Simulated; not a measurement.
# Na4I2Rb2, PBE: a self-consistent calculation at fixed positions

Program: an electronic-structure code (development build), plane waves with its own PAW datasets. The cell is a known structure type with other elements put in, at an estimated volume. It was generated, and needn't be a real material.

## Input

Lengths are in Å, energies in eV and positions fractional. Keys for the starting density, mixing and convergence are left out.

```yaml
crystal:
  lattice:
    - [7.60846, 0.0, 0.0]
    - [0.0, 4.666002, 0.0]
    - [4.2e-05, 0.0, 7.866938]
  atoms:
    - { symbol: Na, position: [0.53302, 0.0, 0.74363] }
    - { symbol: Na, position: [0.99824, 0.5, 0.75634] }
    - { symbol: Na, position: [0.53302, 0.0, 0.25638] }
    - { symbol: Na, position: [0.99824, 0.5, 0.24366] }
    - { symbol: I, position: [0.17386, 0.0, 0.5] }
    - { symbol: I, position: [0.357, 0.5, 0.0] }
    - { symbol: Rb, position: [0.68091, 0.5, 0.5] }
    - { symbol: Rb, position: [0.85072, 0.0, 0.0] }
kpoints:
  mp_grid: { grid: [3, 4, 3], shift: [0.5, 0.0, 0.5] }
magnetization:
  spin_polarized: false
scf:
  occupations: { method: fermi_dirac }
  lower_state_search: "off"
hamiltonian:
  pseudopotentials: { kind: paw }
  xc: pbe
basis:
  ecutwfc: 420
```

## Result

- Free energy: -27507.4918 eV per cell, -3438.4365 eV per atom (its zero depends on the PAW datasets)
- Energy extrapolated to zero smearing: -27507.4461 eV per cell
- Valence electrons: 88
- k-points at the start of the run: 15
- Spin: not polarised

Electrons near each atom are the smooth valence density's integral over a sphere (radii in Å: Na 1.40, I 1.40, Rb 1.40). The spheres may overlap, only waves up to 11 Å⁻¹ are summed, and the values aren't ionic charges.

| Atom | Electrons |
|---|---|
| Na 1 | 8.27 |
| Na 2 | 8.27 |
| Na 3 | 8.27 |
| Na 4 | 8.27 |
| I 5 | 15.10 |
| I 6 | 15.10 |
| Rb 7 | 7.50 |
| Rb 8 | 7.50 |

Long-wave Fourier components of the smooth valence density, as its integral over the cell times exp(-iG·r), in electrons:

| h k l | d, Å | Re | Im |
|---|---|---|---|
| 1 0 0 | 7.609 | -0.83 | -8.92 |
| 1 0 1 | 5.469 | -7.40 | 0.70 |
| 1 0 -1 | 5.469 | -7.40 | 0.70 |
| 0 1 1 | 4.013 | -15.3 | 0.00 |
| 0 1 -1 | 4.013 | -15.3 | 0.00 |
| 1 1 0 | 3.978 | -9.89 | 0.98 |
| 1 -1 0 | 3.978 | -9.89 | 0.98 |
| 0 0 2 | 3.933 | 6.44 | 0.00 |
| 2 0 0 | 3.804 | 12.5 | -2.51 |
| 1 1 1 | 3.550 | 2.70 | 27.6 |
| 1 -1 1 | 3.550 | 2.70 | 27.6 |
| 1 1 -1 | 3.550 | 2.70 | 27.6 |
| 1 -1 -1 | 3.550 | 2.70 | 27.6 |
| 1 0 2 | 3.494 | -1.34 | -13.9 |

This state isn't known to be the ground state.
